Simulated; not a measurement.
# I2As8O12K2, r2SCAN: a self-consistent calculation at fixed positions

Program: an electronic-structure code (development build), plane waves with its own PAW datasets. The cell is strained, with displaced atoms. It was generated, and needn't be a real material.

## Input

Lengths are in Å, energies in eV and positions fractional. Keys for the starting density, mixing and convergence are left out.

```yaml
crystal:
  lattice:
    - [7.956656, 4.580801, -0.006471]
    - [-2.681255, 4.631094, -0.003241]
    - [2.634896, 4.597831, 9.211295]
  atoms:
    - { symbol: I, position: [0.0109, 0.00305, 0.987335] }
    - { symbol: I, position: [0.499282, 0.504717, 0.998631] }
    - { symbol: As, position: [0.046144, 0.389272, 0.222851] }
    - { symbol: As, position: [0.564356, 0.895511, 0.208188] }
    - { symbol: As, position: [0.223448, 0.880739, 0.210753] }
    - { symbol: As, position: [0.724266, 0.401419, 0.210916] }
    - { symbol: As, position: [0.282103, 0.609574, 0.771686] }
    - { symbol: As, position: [0.766164, 0.128927, 0.790711] }
    - { symbol: As, position: [0.435782, 0.103924, 0.793651] }
    - { symbol: As, position: [0.938694, 0.611132, 0.779452] }
    - { symbol: O, position: [0.090408, 0.572695, 0.324684] }
    - { symbol: O, position: [0.59191, 0.085664, 0.319383] }
    - { symbol: O, position: [0.089749, 0.096935, 0.323294] }
    - { symbol: O, position: [0.588982, 0.585333, 0.318367] }
    - { symbol: O, position: [0.336546, 0.830272, 0.321351] }
    - { symbol: O, position: [0.82875, 0.329227, 0.322772] }
    - { symbol: O, position: [0.153825, 0.655566, 0.678846] }
    - { symbol: O, position: [0.657122, 0.151088, 0.682424] }
    - { symbol: O, position: [0.411597, 0.419209, 0.678991] }
    - { symbol: O, position: [0.902364, 0.892618, 0.684888] }
    - { symbol: O, position: [0.410374, 0.916281, 0.678721] }
    - { symbol: O, position: [0.911497, 0.412144, 0.66798] }
    - { symbol: K, position: [0.252576, 0.245367, 0.493685] }
    - { symbol: K, position: [0.752915, 0.745835, 0.507272] }
kpoints:
  mp_grid: { grid: [3, 4, 2], shift: [0.0, 0.5, 0.5] }
magnetization:
  spin_polarized: false
scf:
  occupations: { method: fermi_dirac }
  lower_state_search: "off"
hamiltonian:
  pseudopotentials: { kind: paw }
  xc: r2scan
basis:
  ecutwfc: 500
```

## Result

- Free energy: -63881.3550 eV per cell, -2661.7231 eV per atom (its zero depends on the PAW datasets)
- Energy extrapolated to zero smearing: -63881.3550 eV per cell
- Valence electrons: 244
- k-points at the start of the run: 12
- Spin: not polarised

Electrons near each atom are the smooth valence density's integral over a sphere (radii in Å: I 1.40, As 1.40, O 0.95, K 1.40). The spheres may overlap, only waves up to 11 Å⁻¹ are summed, and the values aren't ionic charges.

| Atom | Electrons |
|---|---|
| I 1 | 15.12 |
| I 2 | 15.12 |
| As 3 | 15.10 |
| As 4 | 14.68 |
| As 5 | 14.58 |
| As 6 | 15.00 |
| As 7 | 15.32 |
| As 8 | 14.69 |
| As 9 | 14.66 |
| As 10 | 15.27 |
| O 11 | 5.78 |
| O 12 | 5.74 |
| O 13 | 5.73 |
| O 14 | 5.79 |
| O 15 | 5.72 |
| O 16 | 5.81 |
| O 17 | 5.82 |
| O 18 | 5.77 |
| O 19 | 5.83 |
| O 20 | 5.79 |
| O 21 | 5.78 |
| O 22 | 5.76 |
| K 23 | 7.77 |
| K 24 | 7.78 |

Long-wave Fourier components of the smooth valence density, as the integral over the cell of the density times exp(-iG·r), in electrons:

| h k l | d, Å | Re | Im |
|---|---|---|---|
| 0 0 1 | 9.216 | 9.87 | 1.67 |
| 1 0 0 | 8.223 | -0.88 | 0.77 |
| 1 0 1 | 8.213 | -1.65 | 0.14 |
| 0 1 0 | 5.141 | -2.17 | 0.33 |
| 0 1 1 | 5.137 | 2.10 | 0.59 |
| 1 0 -1 | 5.109 | -3.15 | 1.11 |
| 1 0 2 | 5.103 | 0.72 | 0.18 |
| 1 -1 0 | 4.628 | -31.2 | -1.46 |
| 1 1 1 | 4.618 | -27.8 | -2.04 |
| 0 0 2 | 4.608 | -86.2 | 0.75 |
| 2 0 1 | 4.590 | -30.2 | -1.81 |
| 1 -1 1 | 4.136 | 13.4 | -0.97 |
| 1 -1 -1 | 4.135 | 9.16 | -2.32 |
| 1 1 0 | 4.132 | 11.6 | -2.65 |

This state isn't known to be the ground state.
